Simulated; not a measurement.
# PbF11SnZr2, PBE: a self-consistent calculation at fixed positions

Program: an electronic-structure code (development build), plane waves with its own PAW datasets. The cell is a known structure type with other elements put in, then strained and with its atoms displaced. It was generated, and needn't be a real material.

## Input

Lengths are in Å, energies in eV and positions fractional. Keys for the starting density, mixing and convergence are left out.

```yaml
crystal:
  lattice:
    - [4.786613, 3.746374, 0.066844]
    - [4.738271, -3.681713, -0.004004]
    - [3.402399, -0.047799, -7.320256]
  atoms:
    - { symbol: Pb, position: [0.986224, 0.980111, 0.001502] }
    - { symbol: F, position: [0.221605, 0.817522, 0.692338] }
    - { symbol: F, position: [0.197792, 0.768709, 0.316002] }
    - { symbol: F, position: [0.763468, 0.192041, 0.31347] }
    - { symbol: F, position: [0.776786, 0.23936, 0.689776] }
    - { symbol: Sn, position: [0.994244, 0.015209, 0.501151] }
    - { symbol: F, position: [0.275172, 0.27269, 0.87974] }
    - { symbol: F, position: [0.752463, 0.728619, 0.101276] }
    - { symbol: F, position: [0.349949, 0.666121, 0.003206] }
    - { symbol: F, position: [0.664743, 0.318629, 0.998215] }
    - { symbol: Zr, position: [0.516843, 0.495601, 0.766487] }
    - { symbol: Zr, position: [0.496812, 0.486258, 0.257916] }
    - { symbol: F, position: [0.265708, 0.268799, 0.356871] }
    - { symbol: F, position: [0.73291, 0.736863, 0.648012] }
    - { symbol: F, position: [0.483459, 0.483407, 0.508593] }
kpoints:
  mp_grid: { grid: [3, 3, 3], shift: [0.0, 0.5, 0.0] }
magnetization:
  spin_polarized: false
scf:
  occupations: { method: gaussian, width: 0.0147 }
  lower_state_search: "off"
hamiltonian:
  pseudopotentials: { kind: paw }
  xc: pbe
basis:
  ecutwfc: 420
```

## Result

- Free energy: -35204.2911 eV per cell, -2346.9527 eV per atom (its zero depends on the PAW datasets)
- Energy extrapolated to zero smearing: -35204.2894 eV per cell
- Valence electrons: 129
- k-points at the start of the run: 14
- Spin: not polarised

Electrons near each atom are the smooth valence density's integral over a sphere (radii in Å: Pb 1.40, F 0.96, Sn 1.40, Zr 1.40). The spheres may overlap, only waves up to 11 Å⁻¹ are summed, and the values aren't ionic charges.

| Atom | Electrons |
|---|---|
| Pb 1 | 11.87 |
| F 2 | 6.69 |
| F 3 | 6.69 |
| F 4 | 6.73 |
| F 5 | 6.75 |
| Sn 6 | 12.09 |
| F 7 | 6.72 |
| F 8 | 6.74 |
| F 9 | 6.70 |
| F 10 | 6.72 |
| Zr 11 | 10.20 |
| Zr 12 | 10.19 |
| F 13 | 6.76 |
| F 14 | 6.74 |
| F 15 | 6.77 |

Long-wave Fourier components of the smooth valence density, as its integral over the cell times exp(-iG·r), in electrons:

| h k l | d, Å | Re | Im |
|---|---|---|---|
| 0 0 1 | 7.341 | -0.97 | 1.21 |
| 1 0 0 | 5.695 | -6.79 | 2.10 |
| 0 1 0 | 5.583 | -5.20 | -1.85 |
| 0 1 1 | 5.208 | -4.73 | 3.27 |
| 1 0 1 | 5.198 | -6.05 | 0.81 |
| 1 1 1 | 4.677 | 1.65 | 1.49 |
| 1 1 0 | 4.331 | 54.3 | 5.16 |
| 1 0 -1 | 4.024 | -0.57 | 3.35 |
| 0 1 -1 | 3.940 | -1.83 | 3.22 |
| 1 -1 0 | 3.713 | 34.9 | -2.73 |
| 0 0 2 | 3.671 | 4.22 | 2.09 |
| 1 1 2 | 3.646 | -2.03 | 3.29 |
| 0 1 2 | 3.563 | 38.2 | -0.62 |
| 1 0 2 | 3.529 | 38.2 | -1.21 |

This state isn't known to be the ground state.
